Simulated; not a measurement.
# MgLiGaAu, a composed functional: a self-consistent calculation at fixed positions

Program: an electronic-structure code (development build), plane waves with its own PAW datasets. The cell is a known structure type with other elements put in, at an estimated volume, with no exact symmetry. It was generated, and needn't be a real material.

## Input

Lengths are in Å, energies in eV and positions fractional. Keys for the starting density, mixing and convergence are left out.

```yaml
crystal:
  lattice:
    - [0.04149192, 3.13480913, 3.09066191]
    - [3.1164897, 0.05321704, 3.07893679]
    - [3.19246918, 3.19906449, -0.02276344]
  atoms:
    - { symbol: Mg, position: [0.543546, 0.46905, 0.520428] }
    - { symbol: Li, position: [0.810942, 0.800055, 0.691524] }
    - { symbol: Ga, position: [0.083527, 0.970151, 0.940301] }
    - { symbol: Au, position: [0.241639, 0.257463, 0.22993] }
kpoints:
  mp_grid: { grid: [5, 5, 5], shift: [0.5, 0.5, 0.0] }
magnetization:
  spin_polarized: false
scf:
  occupations: { method: fermi_dirac }
  lower_state_search: "off"
hamiltonian:
  pseudopotentials: { kind: paw }
  xc: { exchange: r2scan, correlation: pbe }
basis:
  ecutwfc: 500
```

## Result

- Free energy: -19084.1893 eV per cell, -4771.0473 eV per atom (its zero depends on the PAW datasets)
- Energy extrapolated to zero smearing: -19084.1737 eV per cell
- Valence electrons: 45
- k-points at the start of the run: 63
- Spin: not polarised

Electrons near each atom are the smooth valence density's integral over a sphere (radii in Å: Mg 1.40, Li 1.40, Ga 1.40, Au 1.40). The spheres may overlap, only waves up to 11 Å⁻¹ are summed, and the values aren't ionic charges.

| Atom | Electrons |
|---|---|
| Mg 1 | 9.20 |
| Li 2 | 2.98 |
| Ga 3 | 12.19 |
| Au 4 | 18.12 |

Long-wave Fourier components of the smooth valence density, as its integral over the cell times exp(-iG·r), in electrons:

| h k l | d, Å | Re | Im |
|---|---|---|---|
| 0 0 1 | 3.668 | 2.68 | -6.93 |
| 1 1 1 | 3.633 | 0.00 | 13.5 |
| 1 0 0 | 3.570 | 2.75 | -14.4 |
| 0 1 0 | 3.552 | 2.28 | -11.1 |
| 1 0 1 | 3.139 | 1.98 | -6.40 |
| 0 1 1 | 3.132 | 1.06 | 4.41 |
| 1 1 0 | 3.096 | 2.42 | -2.49 |
| 1 1 2 | 2.260 | 22.4 | 3.20 |
| 1 0 -1 | 2.214 | 19.9 | -8.36 |
| 0 1 -1 | 2.208 | 22.3 | -1.83 |
| 2 1 1 | 2.201 | 21.1 | -5.80 |
| 1 2 1 | 2.190 | 22.5 | 1.33 |
| 1 -1 0 | 2.177 | 20.4 | -6.85 |
| 1 0 2 | 1.913 | 0.22 | 9.12 |

This state isn't known to be the ground state.
